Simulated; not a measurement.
# Zr10Sn6, a composed functional: a self-consistent calculation at fixed positions

Program: an electronic-structure code (development build), plane waves with its own PAW datasets. The cell is a known structure type with other elements put in, at an estimated volume. It was generated, and needn't be a real material.

## Input

Lengths are in Å, energies in eV and positions fractional. Keys for the starting density, mixing and convergence are left out.

```yaml
crystal:
  lattice:
    - [4.160747, 7.206625, 0.0]
    - [-4.160747, 7.206625, 0.0]
    - [0.0, 0.0, 5.709625]
  atoms:
    - { symbol: Zr, position: [0.25, 0.75, 0.25] }
    - { symbol: Zr, position: [0.25, 0.0, 0.75] }
    - { symbol: Zr, position: [0.0, 0.25, 0.25] }
    - { symbol: Zr, position: [0.75, 0.25, 0.75] }
    - { symbol: Zr, position: [0.75, 0.0, 0.25] }
    - { symbol: Zr, position: [0.0, 0.75, 0.75] }
    - { symbol: Zr, position: [0.3333, 0.3334, 0.0] }
    - { symbol: Zr, position: [0.6666, 0.6667, 0.5] }
    - { symbol: Zr, position: [0.6667, 0.6666, 0.0] }
    - { symbol: Zr, position: [0.3334, 0.3333, 0.5] }
    - { symbol: Sn, position: [0.61, 0.39, 0.25] }
    - { symbol: Sn, position: [0.61, 0.0, 0.75] }
    - { symbol: Sn, position: [0.0, 0.61, 0.25] }
    - { symbol: Sn, position: [0.39, 0.61, 0.75] }
    - { symbol: Sn, position: [0.39, 0.0, 0.25] }
    - { symbol: Sn, position: [0.0, 0.39, 0.75] }
kpoints:
  mp_grid: { grid: [3, 3, 3], shift: [0.0, 0.0, 0.0] }
magnetization:
  spin_polarized: false
scf:
  occupations: { method: fermi_dirac, width: 0.033 }
  lower_state_search: "off"
hamiltonian:
  pseudopotentials: { kind: paw }
  xc: { exchange: slater, correlation: pbe }
basis:
  ecutwfc: 420
```

## Result

- Free energy: -75278.9272 eV per cell, -4704.9329 eV per atom (its zero depends on the PAW datasets)
- Energy extrapolated to zero smearing: -75278.9007 eV per cell
- Valence electrons: 204
- k-points at the start of the run: 10
- Spin: not polarised

Electrons near each atom are the smooth valence density's integral over a sphere (radii in Å: Zr 1.40, Sn 1.40). The spheres may overlap, only waves up to 11 Å⁻¹ are summed, and the values aren't ionic charges.

| Atom | Electrons |
|---|---|
| Zr 1 | 9.96 |
| Zr 2 | 9.96 |
| Zr 3 | 9.96 |
| Zr 4 | 9.96 |
| Zr 5 | 9.96 |
| Zr 6 | 9.96 |
| Zr 7 | 10.23 |
| Zr 8 | 10.23 |
| Zr 9 | 10.23 |
| Zr 10 | 10.23 |
| Sn 11 | 12.63 |
| Sn 12 | 12.63 |
| Sn 13 | 12.63 |
| Sn 14 | 12.63 |
| Sn 15 | 12.63 |
| Sn 16 | 12.63 |

Long-wave Fourier components of the smooth valence density, as its integral over the cell times exp(-iG·r), in electrons:

| h k l | d, Å | Re | Im |
|---|---|---|---|
| 0 1 0 | 7.207 | -13.7 | 0.00 |
| 1 0 0 | 7.207 | -13.7 | 0.00 |
| 1 1 0 | 7.207 | -13.6 | 0.00 |
| 1 -1 0 | 4.161 | -11.6 | 0.00 |
| 1 2 0 | 4.161 | -11.6 | 0.00 |
| 2 1 0 | 4.161 | -11.6 | 0.00 |
| 0 2 0 | 3.603 | -2.85 | 0.00 |
| 2 0 0 | 3.603 | -2.85 | 0.00 |
| 2 2 0 | 3.603 | -2.87 | 0.00 |
| 1 -1 1 | 3.363 | -13.9 | 0.00 |
| 1 -1 -1 | 3.363 | 13.9 | 0.00 |
| 1 2 1 | 3.363 | -13.9 | 0.00 |
| 1 2 -1 | 3.363 | 13.9 | 0.00 |
| 2 1 1 | 3.363 | 13.9 | 0.00 |

This state isn't known to be the ground state.
